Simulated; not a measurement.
# Al2Pr2, PBE: a self-consistent calculation at fixed positions

Program: an electronic-structure code (development build), plane waves with its own PAW datasets. The cell is a known structure type with other elements put in, at an estimated volume. It was generated, and needn't be a real material.

## Input

Lengths are in Å, energies in eV and positions fractional. Keys for the starting density, mixing and convergence are left out.

```yaml
crystal:
  lattice:
    - [7.36626164, 0.0, 0.0]
    - [0.0, 3.68313082, 0.0]
    - [0.0, 0.0, 3.68313082]
  atoms:
    - { symbol: Al, position: [0.25, 0.5, 0.5] }
    - { symbol: Al, position: [0.75, 0.5, 0.5] }
    - { symbol: Pr, position: [0.0, 0.0, 0.0], spin: 2.0 }
    - { symbol: Pr, position: [0.5, 0.0, 0.0], spin: -2.0 }
kpoints:
  mp_grid: { grid: [3, 5, 5], shift: [0.0, 0.0, 0.0] }
magnetization:
  spin_polarized: true
scf:
  occupations: { method: gaussian, width: 0.0226 }
hamiltonian:
  pseudopotentials: { kind: paw }
  xc: pbe
basis:
  ecutwfc: 420
```

## Result

- Free energy: -14945.3481 eV per cell, -3736.3370 eV per atom (its zero depends on the PAW datasets)
- Energy extrapolated to zero smearing: -14945.3478 eV per cell
- Valence electrons: 32
- k-points at the start of the run: 38 (the crystal's symmetry wasn't imposed)
- Spin: collinear
- Total spin moment of the cell: about 0.0 μB

Electrons near each atom are the smooth valence density's integral over a sphere (radii in Å: Al 1.40, Pr 1.40). The spheres may overlap, only waves up to 11 Å⁻¹ are summed, and the values aren't ionic charges. The spin moments are the program's own, from other spheres that don't overlap.

| Atom | Electrons | Spin moment, μB |
|---|---|---|
| Al 1 | 1.99 | 0.00 |
| Al 2 | 1.99 | 0.00 |
| Pr 3 | 10.49 | 2.12 |
| Pr 4 | 10.49 | -2.12 |

Long-wave Fourier components of the smooth valence density, as its integral over the cell times exp(-iG·r), in electrons:

| h k l | d, Å | Re | Im |
|---|---|---|---|
| 0 0 1 | 3.683 | 12.3 | 0.00 |
| 0 1 0 | 3.683 | 12.3 | 0.00 |
| 2 0 0 | 3.683 | 12.3 | 0.00 |
| 0 1 1 | 2.604 | 9.27 | 0.00 |
| 0 1 -1 | 2.604 | 9.26 | 0.00 |
| 2 0 1 | 2.604 | 9.29 | 0.00 |
| 2 0 -1 | 2.604 | 9.28 | 0.00 |
| 2 1 0 | 2.604 | 9.29 | 0.00 |
| 2 -1 0 | 2.604 | 9.28 | 0.00 |
| 2 1 1 | 2.127 | 6.32 | 0.00 |
| 2 1 -1 | 2.127 | 6.24 | 0.00 |
| 2 -1 1 | 2.127 | 6.24 | 0.00 |
| 2 -1 -1 | 2.127 | 6.25 | 0.00 |
| 0 0 2 | 1.842 | 3.48 | 0.00 |

This state isn't known to be the ground state. An open f shell has many self-consistent states, and a run often ends in a higher one.
